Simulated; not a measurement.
# O8Cl2Cs2, a composed functional: a self-consistent calculation at fixed positions

Program: an electronic-structure code (development build), plane waves with its own PAW datasets. The cell is a known structure type with other elements put in, at an estimated volume, with no exact symmetry. It was generated, and needn't be a real material.

## Input

Lengths are in Å, energies in eV and positions fractional. Keys for the starting density, mixing and convergence are left out.

```yaml
crystal:
  lattice:
    - [0.06687335, 5.76663383, 0.0704078]
    - [5.65861897, 0.06687335, 0.00439805]
    - [2.85707923, 2.82602871, -7.26844773]
  atoms:
    - { symbol: O, position: [0.662833, 0.450119, 0.1205] }
    - { symbol: O, position: [0.188598, 0.450318, 0.62569] }
    - { symbol: O, position: [0.206172, 0.440072, 0.131433] }
    - { symbol: O, position: [0.19046, 0.928306, 0.61617] }
    - { symbol: O, position: [0.092176, 0.805287, 0.37403] }
    - { symbol: O, position: [0.556005, 0.792329, 0.878391] }
    - { symbol: O, position: [0.537163, 0.803521, 0.3899] }
    - { symbol: O, position: [0.560866, 0.339981, 0.878119] }
    - { symbol: Cl, position: [0.500274, 0.500864, 0.995096] }
    - { symbol: Cl, position: [0.241147, 0.74667, 0.49297] }
    - { symbol: Cs, position: [0.997241, 0.995158, 0.006868] }
    - { symbol: Cs, position: [0.745981, 0.246958, 0.495629] }
kpoints:
  mp_grid: { grid: [4, 4, 3], shift: [0.0, 0.0, 0.0] }
magnetization:
  spin_polarized: false
scf:
  occupations: { method: fermi_dirac, width: 0.015 }
  lower_state_search: "off"
hamiltonian:
  pseudopotentials: { kind: paw }
  xc: { exchange: { b88: 0.44, pbe: 0.56 }, correlation: pbe }
basis:
  ecutwfc: 420
```

## Result

- Free energy: -18053.4231 eV per cell, -1504.4519 eV per atom (its zero depends on the PAW datasets)
- Energy extrapolated to zero smearing: -18053.4231 eV per cell
- Valence electrons: 80
- k-points at the start of the run: 26
- Spin: not polarised

Electrons near each atom are the smooth valence density's integral over a sphere (radii in Å: O 0.95, Cl 1.28, Cs 1.40). The spheres may overlap, only waves up to 11 Å⁻¹ are summed, and the values aren't ionic charges.

| Atom | Electrons |
|---|---|
| O 1 | 5.70 |
| O 2 | 5.63 |
| O 3 | 5.60 |
| O 4 | 5.61 |
| O 5 | 5.86 |
| O 6 | 5.70 |
| O 7 | 5.65 |
| O 8 | 5.79 |
| Cl 9 | 8.73 |
| Cl 10 | 8.65 |
| Cs 11 | 6.69 |
| Cs 12 | 6.69 |

Long-wave Fourier components of the smooth valence density, as its integral over the cell times exp(-iG·r), in electrons:

| h k l | d, Å | Re | Im |
|---|---|---|---|
| 0 0 1 | 7.304 | -0.44 | -0.63 |
| 1 0 0 | 5.407 | -7.32 | -7.64 |
| 1 0 1 | 5.317 | -7.44 | 6.78 |
| 0 1 0 | 5.278 | -7.57 | 7.33 |
| 0 1 1 | 5.274 | -6.74 | -6.16 |
| 1 1 1 | 4.086 | 0.86 | -0.74 |
| 1 -1 0 | 3.991 | 0.61 | 0.17 |
| 1 0 -1 | 3.766 | -11.2 | 13.0 |
| 0 1 -1 | 3.693 | -12.6 | -11.4 |
| 0 1 2 | 3.689 | -11.3 | 11.7 |
| 1 0 2 | 3.675 | -12.4 | -11.8 |
| 0 0 2 | 3.652 | 17.7 | 0.29 |
| 1 1 0 | 3.594 | 19.2 | -0.58 |
| 1 1 2 | 3.538 | 19.0 | 0.47 |

This state isn't known to be the ground state.
